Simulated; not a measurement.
# Sn2TaNa6, PBE: a self-consistent calculation at fixed positions

Program: an electronic-structure code (development build), plane waves with its own PAW datasets. The cell is disordered. It was generated, and needn't be a real material.

## Input

Lengths are in Å, energies in eV and positions fractional. Keys for the starting density, mixing and convergence are left out.

```yaml
crystal:
  lattice:
    - [6.108668, 0.304023, 0.546258]
    - [-0.969303, 6.209083, -0.078628]
    - [-0.893736, 0.362477, 7.148154]
  atoms:
    - { symbol: Sn, position: [0.804149, 0.914208, 0.585072] }
    - { symbol: Sn, position: [0.066865, 0.753929, 0.310154] }
    - { symbol: Ta, position: [0.497167, 0.264132, 0.482799] }
    - { symbol: Na, position: [0.86078, 0.630747, 0.936031] }
    - { symbol: Na, position: [0.550742, 0.83063, 0.21901] }
    - { symbol: Na, position: [0.014451, 0.376335, 0.596327] }
    - { symbol: Na, position: [0.317319, 0.900204, 0.813259] }
    - { symbol: Na, position: [0.369327, 0.391324, 0.937875] }
    - { symbol: Na, position: [0.953815, 0.203191, 0.182284] }
kpoints:
  mp_grid: { grid: [3, 3, 3], shift: [0.0, 0.5, 0.5] }
magnetization:
  spin_polarized: false
scf:
  occupations: { method: fermi_dirac, width: 0.0122 }
  lower_state_search: "off"
hamiltonian:
  pseudopotentials: { kind: paw }
  xc: pbe
basis:
  ecutwfc: 420
```

## Result

- Free energy: -30893.7600 eV per cell, -3432.6400 eV per atom (its zero depends on the PAW datasets)
- Energy extrapolated to zero smearing: -30893.7564 eV per cell
- Valence electrons: 95
- k-points at the start of the run: 14
- Spin: not polarised

Electrons near each atom are the smooth valence density's integral over a sphere (radii in Å: Sn 1.40, Ta 1.40, Na 1.40). The spheres may overlap, only waves up to 11 Å⁻¹ are summed, and the values aren't ionic charges.

| Atom | Electrons |
|---|---|
| Sn 1 | 12.20 |
| Sn 2 | 12.18 |
| Ta 3 | 10.71 |
| Na 4 | 8.32 |
| Na 5 | 8.31 |
| Na 6 | 8.35 |
| Na 7 | 8.25 |
| Na 8 | 8.27 |
| Na 9 | 8.26 |

Long-wave Fourier components of the smooth valence density, as its integral over the cell times exp(-iG·r), in electrons:

| h k l | d, Å | Re | Im |
|---|---|---|---|
| 0 0 1 | 7.199 | -10.0 | -3.42 |
| 0 1 0 | 6.241 | 5.02 | 6.73 |
| 1 0 0 | 6.104 | 8.76 | 3.28 |
| 0 1 1 | 4.845 | -4.36 | 3.05 |
| 1 0 -1 | 4.719 | -5.14 | -2.99 |
| 1 -1 0 | 4.610 | 0.67 | -1.82 |
| 0 1 -1 | 4.596 | -13.8 | 8.33 |
| 1 0 1 | 4.595 | -1.94 | -12.1 |
| 1 1 0 | 4.153 | -9.48 | 12.0 |
| 1 -1 -1 | 3.992 | -0.82 | -4.59 |
| 1 -1 1 | 3.781 | 6.65 | 1.83 |
| 1 1 1 | 3.624 | -0.47 | -22.5 |
| 0 0 2 | 3.599 | 1.24 | 0.23 |
| 1 1 -1 | 3.571 | -1.03 | -7.12 |

This state isn't known to be the ground state.
